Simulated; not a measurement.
# CsH2S2, PBE: a self-consistent calculation at fixed positions

Program: an electronic-structure code (development build), plane waves with its own PAW datasets. The system is an isolated atom, molecule or cluster in a periodic box.

## Input

Lengths are in Å, energies in eV and positions fractional. Keys for the starting density, mixing and convergence are left out.

```yaml
crystal:
  lattice:
    - [12.044287, 0.0, 0.0]
    - [0.0, 11.69299, 0.0]
    - [0.0, 0.0, 12.503929]
  atoms:
    - { symbol: Cs, position: [0.441820082, 0.446489651, 0.485703123], spin: 0.333 }
    - { symbol: H, position: [0.335752597, 0.386063296, 0.312764563] }
    - { symbol: H, position: [0.448238083, 0.664596013, 0.509092291] }
    - { symbol: S, position: [0.678964404, 0.335403987, 0.473448686], spin: 0.333 }
    - { symbol: S, position: [0.321035596, 0.33655244, 0.687235437], spin: 0.333 }
kpoints:
  mp_grid: { grid: [1, 1, 1], shift: [0.0, 0.0, 0.0] }
magnetization:
  spin_polarized: true
scf:
  occupations: { method: gaussian, width: 0.049 }
hamiltonian:
  pseudopotentials: { kind: paw }
  xc: pbe
basis:
  ecutwfc: 420
```

## Result

- Free energy: -7498.7160 eV per cell, -1499.7432 eV per atom (its zero depends on the PAW datasets)
- Energy extrapolated to zero smearing: -7498.7146 eV per cell
- Valence electrons: 23
- k-points at the start of the run: 1
- Spin: collinear
- Total spin moment of the cell: about 3.0 μB

Electrons near each atom are the smooth valence density's integral over a sphere (radii in Å: Cs 1.40, H 0.66, S 1.32). The spheres may overlap, only waves up to 11 Å⁻¹ are summed, and the values aren't ionic charges. The spin moments are the program's own, from other spheres that don't overlap.

| Atom | Electrons | Spin moment, μB |
|---|---|---|
| Cs 1 | 6.70 | 0.01 |
| H 2 | 0.46 | -0.80 |
| H 3 | 0.46 | 0.78 |
| S 4 | 4.88 | 1.19 |
| S 5 | 4.87 | 1.22 |

Long-wave Fourier components of the smooth valence density, as its integral over the cell times exp(-iG·r), in electrons:

| h k l | d, Å | Re | Im |
|---|---|---|---|
| 0 0 1 | 12.504 | -17.4 | 2.98 |
| 1 0 0 | 12.044 | -13.8 | -3.93 |
| 0 1 0 | 11.693 | -14.7 | -12.6 |
| 1 0 1 | 8.675 | 15.9 | -0.67 |
| 1 0 -1 | 8.675 | 6.68 | 1.00 |
| 0 1 1 | 8.540 | 14.5 | 7.56 |
| 0 1 -1 | 8.540 | 8.81 | 9.42 |
| 1 1 0 | 8.390 | 8.65 | 9.25 |
| 1 -1 0 | 8.390 | 10.8 | -2.70 |
| 1 1 1 | 6.967 | -13.0 | -9.39 |
| 1 1 -1 | 6.967 | -7.01 | -1.59 |
| 1 -1 1 | 6.967 | -7.53 | 6.92 |
| 1 -1 -1 | 6.967 | -5.52 | -0.96 |
| 0 0 2 | 6.252 | 8.05 | -0.21 |

This state isn't known to be the ground state.
